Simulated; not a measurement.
# W2C4, r2SCAN: a self-consistent calculation at fixed positions

Program: an electronic-structure code (development build), plane waves with its own PAW datasets. The cell is a known structure type with other elements put in, at an estimated volume. It was generated, and needn't be a real material.

## Input

Lengths are in Å, energies in eV and positions fractional. Keys for the starting density, mixing and convergence are left out.

```yaml
crystal:
  lattice:
    - [1.25584511, 2.17518621, 0.0]
    - [-1.25584511, 2.17518621, 0.0]
    - [0.0, 0.0, 9.81591722]
  atoms:
    - { symbol: W, position: [0.33333, 0.33334, 0.25] }
    - { symbol: W, position: [0.66666, 0.66667, 0.75] }
    - { symbol: C, position: [0.33333, 0.33334, 0.6225] }
    - { symbol: C, position: [0.66666, 0.66667, 0.1225] }
    - { symbol: C, position: [0.33333, 0.33334, 0.8775] }
    - { symbol: C, position: [0.66667, 0.66667, 0.3775] }
kpoints:
  mp_grid: { grid: [8, 8, 2], shift: [0.0, 0.0, 0.5] }
magnetization:
  spin_polarized: false
scf:
  occupations: { method: fermi_dirac, width: 0.0183 }
  lower_state_search: "off"
hamiltonian:
  pseudopotentials: { kind: paw }
  xc: r2scan
basis:
  ecutwfc: 500
```

## Result

- Free energy: -21779.0952 eV per cell, -3629.8492 eV per atom (its zero depends on the PAW datasets)
- Energy extrapolated to zero smearing: -21779.0904 eV per cell
- Valence electrons: 44
- k-points at the start of the run: 10
- Spin: not polarised

Electrons near each atom are the smooth valence density's integral over a sphere (radii in Å: W 1.40, C 1.06). The spheres may overlap, only waves up to 11 Å⁻¹ are summed, and the values aren't ionic charges.

| Atom | Electrons |
|---|---|
| W 1 | 15.21 |
| W 2 | 15.21 |
| C 3 | 4.18 |
| C 4 | 4.18 |
| C 5 | 4.18 |
| C 6 | 4.18 |

Long-wave Fourier components of the smooth valence density, as its integral over the cell times exp(-iG·r), in electrons:

| h k l | d, Å | Re | Im |
|---|---|---|---|
| 0 0 2 | 4.908 | -21.2 | 0.00 |
| 0 0 4 | 2.454 | 4.26 | 0.00 |
| 1 1 0 | 2.175 | -7.64 | 0.00 |
| 0 1 0 | 2.175 | -7.64 | 0.00 |
| 1 0 0 | 2.175 | -7.64 | 0.00 |
| 1 1 1 | 2.124 | 4.42 | 0.00 |
| 1 1 -1 | 2.124 | -4.42 | 0.00 |
| 0 1 1 | 2.124 | -4.42 | 0.00 |
| 0 1 -1 | 2.124 | 4.42 | 0.00 |
| 1 0 1 | 2.124 | -4.42 | 0.00 |
| 1 0 -1 | 2.124 | 4.42 | 0.00 |
| 1 1 2 | 1.989 | 4.01 | 0.00 |
| 1 1 -2 | 1.989 | 4.01 | 0.00 |
| 0 1 2 | 1.989 | 4.01 | 0.00 |

This state isn't known to be the ground state.
